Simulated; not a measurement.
# O6W2, r2SCAN: a self-consistent calculation at fixed positions

Program: an electronic-structure code (development build), plane waves with its own PAW datasets. The cell is strained, with displaced atoms. It was generated, and needn't be a real material.

## Input

Lengths are in Å, energies in eV and positions fractional. Keys for the starting density, mixing and convergence are left out.

```yaml
crystal:
  lattice:
    - [5.53078627, 0.10007048, -0.03704016]
    - [0.10007048, 5.53937881, -0.07799973]
    - [-0.02495779, -0.05255649, 3.66039614]
  atoms:
    - { symbol: O, position: [0.25239994, 0.25449789, 0.49516655], spin: 0.0 }
    - { symbol: O, position: [0.75204222, 0.75759999, 0.49884172], spin: 0.0 }
    - { symbol: W, position: [0.24587317, 0.25864019, 0.945768], spin: 1.0 }
    - { symbol: W, position: [0.76639012, 0.75737451, 0.06782106], spin: 1.0 }
    - { symbol: O, position: [0.00080606, 0.98978934, 0.00815108], spin: 0.0 }
    - { symbol: O, position: [0.499255, 0.00744287, 0.96899614], spin: 0.0 }
    - { symbol: O, position: [0.4730106, 0.49471919, 0.0167818], spin: 0.0 }
    - { symbol: O, position: [0.00178523, 0.50444026, 0.02081575], spin: 0.0 }
kpoints:
  mp_grid: { grid: [3, 3, 5], shift: [0.0, 0.0, 0.5] }
magnetization:
  spin_polarized: true
scf:
  occupations: { method: gaussian, width: 0.1076 }
hamiltonian:
  pseudopotentials: { kind: paw }
  xc: r2scan
basis:
  ecutwfc: 500
```

## Result

- Free energy: -24206.6161 eV per cell, -3025.8270 eV per atom (its zero depends on the PAW datasets)
- Energy extrapolated to zero smearing: -24206.6161 eV per cell
- Valence electrons: 64
- k-points at the start of the run: 23
- Spin: collinear, with every site's spin moment under 0.01 μB

Electrons near each atom are the smooth valence density's integral over a sphere (radii in Å: O 0.95, W 1.40). The spheres may overlap, only waves up to 11 Å⁻¹ are summed, and the values aren't ionic charges.

| Atom | Electrons |
|---|---|
| O 1 | 6.04 |
| O 2 | 6.12 |
| W 3 | 13.90 |
| W 4 | 13.94 |
| O 5 | 5.76 |
| O 6 | 5.75 |
| O 7 | 5.73 |
| O 8 | 5.86 |

Long-wave Fourier components of the smooth valence density, as the integral over the cell of the density times exp(-iG·r), in electrons:

| h k l | d, Å | Re | Im |
|---|---|---|---|
| 0 1 0 | 5.535 | 0.04 | 0.03 |
| 1 0 0 | 5.528 | 1.39 | -1.18 |
| 1 1 0 | 3.983 | -28.2 | 4.00 |
| 1 -1 0 | 3.843 | 27.5 | 0.43 |
| 0 0 1 | 3.659 | 25.6 | -1.33 |
| 0 1 -1 | 3.093 | -5.68 | -1.60 |
| 1 0 -1 | 3.069 | -4.31 | 0.41 |
| 1 0 1 | 3.033 | 6.24 | -2.57 |
| 0 1 1 | 3.014 | 5.17 | 1.29 |
| 0 2 0 | 2.768 | -4.36 | 2.22 |
| 2 0 0 | 2.764 | -4.47 | 2.66 |
| 1 1 -1 | 2.735 | -3.72 | 2.38 |
| 1 -1 1 | 2.664 | 2.87 | -1.64 |
| 1 1 1 | 2.656 | -2.69 | 1.80 |

This state isn't known to be the ground state.
